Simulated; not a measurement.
# S6Tl6B2, PBE: a self-consistent calculation at fixed positions

Program: an electronic-structure code (development build), plane waves with its own PAW datasets. The cell is a slab in vacuum. It was generated, and needn't be a real material.

## Input

Lengths are in Å, energies in eV and positions fractional. Keys for the starting density, mixing and convergence are left out.

```yaml
crystal:
  lattice:
    - [9.835855, 0.0, 0.0]
    - [0.057998, -5.517435, 0.0]
    - [0.0, 0.0, 23.23198175]
  atoms:
    - { symbol: S, position: [0.271339, 0.654912, 0.4188767] }
    - { symbol: S, position: [0.744547, 0.254261, 0.45856253] }
    - { symbol: Tl, position: [0.563178, 0.70681, 0.38794488] }
    - { symbol: Tl, position: [0.060972, 0.167402, 0.49075198] }
    - { symbol: Tl, position: [0.435402, 0.189162, 0.48387061] }
    - { symbol: Tl, position: [0.943222, 0.703951, 0.39041843] }
    - { symbol: B, position: [0.242169, 0.372455, 0.36587494] }
    - { symbol: B, position: [0.748111, 0.495232, 0.49821883] }
    - { symbol: S, position: [0.062563, 0.097316, 0.62814246] }
    - { symbol: S, position: [0.577813, 0.608832, 0.53132759] }
    - { symbol: S, position: [0.922323, 0.629798, 0.53521221] }
    - { symbol: S, position: [0.406695, 0.096275, 0.63412506] }
    - { symbol: Tl, position: [0.244483, 0.691064, 0.56879411] }
    - { symbol: Tl, position: [0.757219, 0.053321, 0.59064898] }
kpoints:
  mp_grid: { grid: [2, 3, 1], shift: [0.0, 0.0, 0.0] }
magnetization:
  spin_polarized: false
scf:
  occupations: { method: fermi_dirac }
  lower_state_search: "off"
hamiltonian:
  pseudopotentials: { kind: paw }
  xc: pbe
efield:
  axis: 3
  dipole_correction: true
basis:
  ecutwfc: 420
```

## Result

- Free energy: -74385.1602 eV per cell, -5313.2257 eV per atom (its zero depends on the PAW datasets)
- Energy extrapolated to zero smearing: -74385.0347 eV per cell
- Valence electrons: 120
- k-points at the start of the run: 4
- Spin: not polarised

Electrons near each atom are the smooth valence density's integral over a sphere (radii in Å: S 1.32, Tl 1.40, B 1.15). The spheres may overlap, only waves up to 11 Å⁻¹ are summed, and the values aren't ionic charges.

| Atom | Electrons |
|---|---|
| S 1 | 5.22 |
| S 2 | 5.64 |
| Tl 3 | 11.12 |
| Tl 4 | 11.14 |
| Tl 5 | 11.15 |
| Tl 6 | 11.10 |
| B 7 | 2.18 |
| B 8 | 3.27 |
| S 9 | 4.90 |
| S 10 | 5.27 |
| S 11 | 5.19 |
| S 12 | 4.86 |
| Tl 13 | 11.11 |
| Tl 14 | 11.10 |

Long-wave Fourier components of the smooth valence density, as its integral over the cell times exp(-iG·r), in electrons:

| h k l | d, Å | Re | Im |
|---|---|---|---|
| 0 0 1 | 23.232 | -103 | -1.55 |
| 0 0 2 | 11.616 | 61.8 | 2.07 |
| 1 0 0 | 9.835 | 0.93 | -0.64 |
| 1 0 1 | 9.057 | 1.98 | 1.87 |
| 1 0 -1 | 9.057 | -3.79 | -1.33 |
| 0 0 3 | 7.744 | -17.4 | -0.80 |
| 1 0 2 | 7.506 | -3.03 | -2.80 |
| 1 0 -2 | 7.506 | 4.44 | 2.86 |
| 1 0 3 | 6.084 | 1.83 | 4.41 |
| 1 0 -3 | 6.084 | -2.29 | -2.29 |
| 0 0 4 | 5.808 | -10.9 | -2.14 |
| 0 1 0 | 5.517 | 3.57 | 5.89 |
| 0 1 1 | 5.368 | 8.79 | 10.5 |
| 0 1 -1 | 5.368 | -13.2 | -16.1 |

This state isn't known to be the ground state.
